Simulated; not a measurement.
# Sb2Pb2Rb2, a composed functional: a self-consistent calculation at fixed positions

Program: an electronic-structure code (development build), plane waves with its own PAW datasets. The cell is a known structure type with other elements put in, then strained and with its atoms displaced. It was generated, and needn't be a real material.

## Input

Lengths are in Å, energies in eV and positions fractional. Keys for the starting density, mixing and convergence are left out.

```yaml
crystal:
  lattice:
    - [4.820688, 0.021777, -0.035124]
    - [0.021777, 4.906166, 0.014851]
    - [-0.064373, 0.027218, 8.864512]
  atoms:
    - { symbol: Sb, position: [0.020169, 0.511663, 0.205059] }
    - { symbol: Sb, position: [0.488077, 0.024507, 0.823289] }
    - { symbol: Pb, position: [0.990969, 0.985988, 0.99991] }
    - { symbol: Pb, position: [0.516288, 0.518516, 0.00036] }
    - { symbol: Rb, position: [0.9974, 0.505599, 0.63894] }
    - { symbol: Rb, position: [0.527545, 0.009567, 0.358964] }
kpoints:
  mp_grid: { grid: [4, 4, 2], shift: [0.0, 0.5, 0.0] }
magnetization:
  spin_polarized: false
scf:
  occupations: { method: fermi_dirac }
  lower_state_search: "off"
hamiltonian:
  pseudopotentials: { kind: paw }
  xc: { exchange: b88, correlation: pbe }
basis:
  ecutwfc: 420
```

## Result

- Free energy: -43470.6890 eV per cell, -7245.1148 eV per atom (its zero depends on the PAW datasets)
- Energy extrapolated to zero smearing: -43470.6457 eV per cell
- Valence electrons: 76
- k-points at the start of the run: 16
- Spin: not polarised

Electrons near each atom are the smooth valence density's integral over a sphere (radii in Å: Sb 1.40, Pb 1.40, Rb 1.40). The spheres may overlap, only waves up to 11 Å⁻¹ are summed, and the values aren't ionic charges.

| Atom | Electrons |
|---|---|
| Sb 1 | 13.18 |
| Sb 2 | 13.25 |
| Pb 3 | 12.16 |
| Pb 4 | 12.15 |
| Rb 5 | 7.47 |
| Rb 6 | 7.47 |

Long-wave Fourier components of the smooth valence density, as its integral over the cell times exp(-iG·r), in electrons:

| h k l | d, Å | Re | Im |
|---|---|---|---|
| 0 0 1 | 8.864 | 25.7 | -1.02 |
| 0 1 0 | 4.906 | -0.10 | 1.06 |
| 1 0 0 | 4.820 | 0.07 | 0.45 |
| 0 0 2 | 4.432 | 1.11 | 2.98 |
| 0 1 1 | 4.304 | 3.85 | 13.6 |
| 0 1 -1 | 4.281 | -0.01 | -10.4 |
| 1 0 -1 | 4.261 | -2.06 | 12.1 |
| 1 0 1 | 4.209 | -1.86 | -11.8 |
| 1 1 0 | 3.454 | -12.4 | 3.34 |
| 1 -1 0 | 3.423 | -12.1 | -1.56 |
| 0 1 2 | 3.299 | 4.23 | 23.8 |
| 1 0 -2 | 3.286 | -1.32 | 24.2 |
| 0 1 -2 | 3.279 | 0.27 | -19.7 |
| 1 0 2 | 3.239 | -2.85 | -18.8 |

This state isn't known to be the ground state.
